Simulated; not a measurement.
# OFH, r2SCAN: a self-consistent calculation at fixed positions

Program: an electronic-structure code (development build), plane waves with its own PAW datasets. The system is an isolated atom, molecule or cluster in a periodic box.

## Input

Lengths are in Å, energies in eV and positions fractional. Keys for the starting density, mixing and convergence are left out.

```yaml
crystal:
  lattice:
    - [12.769088, 0.0, 0.0]
    - [0.0, 12.930443, 0.0]
    - [0.0, 0.0, 12.114059]
  atoms:
    - { symbol: O, position: [0.461400548, 0.483933372, 0.479392353] }
    - { symbol: F, position: [0.545199519, 0.449125184, 0.520607647] }
    - { symbol: H, position: [0.454800481, 0.550874816, 0.509157004] }
kpoints:
  mp_grid: { grid: [1, 1, 1], shift: [0.0, 0.0, 0.0] }
magnetization:
  spin_polarized: false
scf:
  occupations: { method: fermi_dirac }
  lower_state_search: "off"
hamiltonian:
  pseudopotentials: { kind: paw }
  xc: r2scan
basis:
  ecutwfc: 500
```

## Result

- Free energy: -1389.0700 eV per cell, -463.0233 eV per atom (its zero depends on the PAW datasets)
- Energy extrapolated to zero smearing: -1389.0700 eV per cell
- Valence electrons: 14
- k-points at the start of the run: 1
- Spin: not polarised

Electrons near each atom are the smooth valence density's integral over a sphere (radii in Å: O 0.95, F 0.96, H 0.66). The spheres may overlap, only waves up to 11 Å⁻¹ are summed, and the values aren't ionic charges.

| Atom | Electrons |
|---|---|
| O 1 | 6.19 |
| F 2 | 7.01 |
| H 3 | 1.13 |

Long-wave Fourier components of the smooth valence density, as its integral over the cell times exp(-iG·r), in electrons:

| h k l | d, Å | Re | Im |
|---|---|---|---|
| 0 1 0 | 12.930 | -13.3 | -2.61 |
| 1 0 0 | 12.769 | -13.2 | 0.28 |
| 0 0 1 | 12.114 | -13.6 | 0.13 |
| 1 1 0 | 9.086 | 13.1 | 2.26 |
| 1 -1 0 | 9.086 | 12.1 | -2.66 |
| 0 1 1 | 8.841 | 13.1 | 2.44 |
| 0 1 -1 | 8.841 | 12.7 | 2.62 |
| 1 0 1 | 8.788 | 12.4 | -0.40 |
| 1 0 -1 | 8.788 | 13.3 | -0.16 |
| 1 1 1 | 7.269 | -12.5 | -2.02 |
| 1 1 -1 | 7.269 | -13.0 | -2.36 |
| 1 -1 1 | 7.269 | -11.2 | 2.57 |
| 1 -1 -1 | 7.269 | -12.4 | 2.61 |
| 0 2 0 | 6.465 | 11.5 | 4.75 |

This state isn't known to be the ground state.
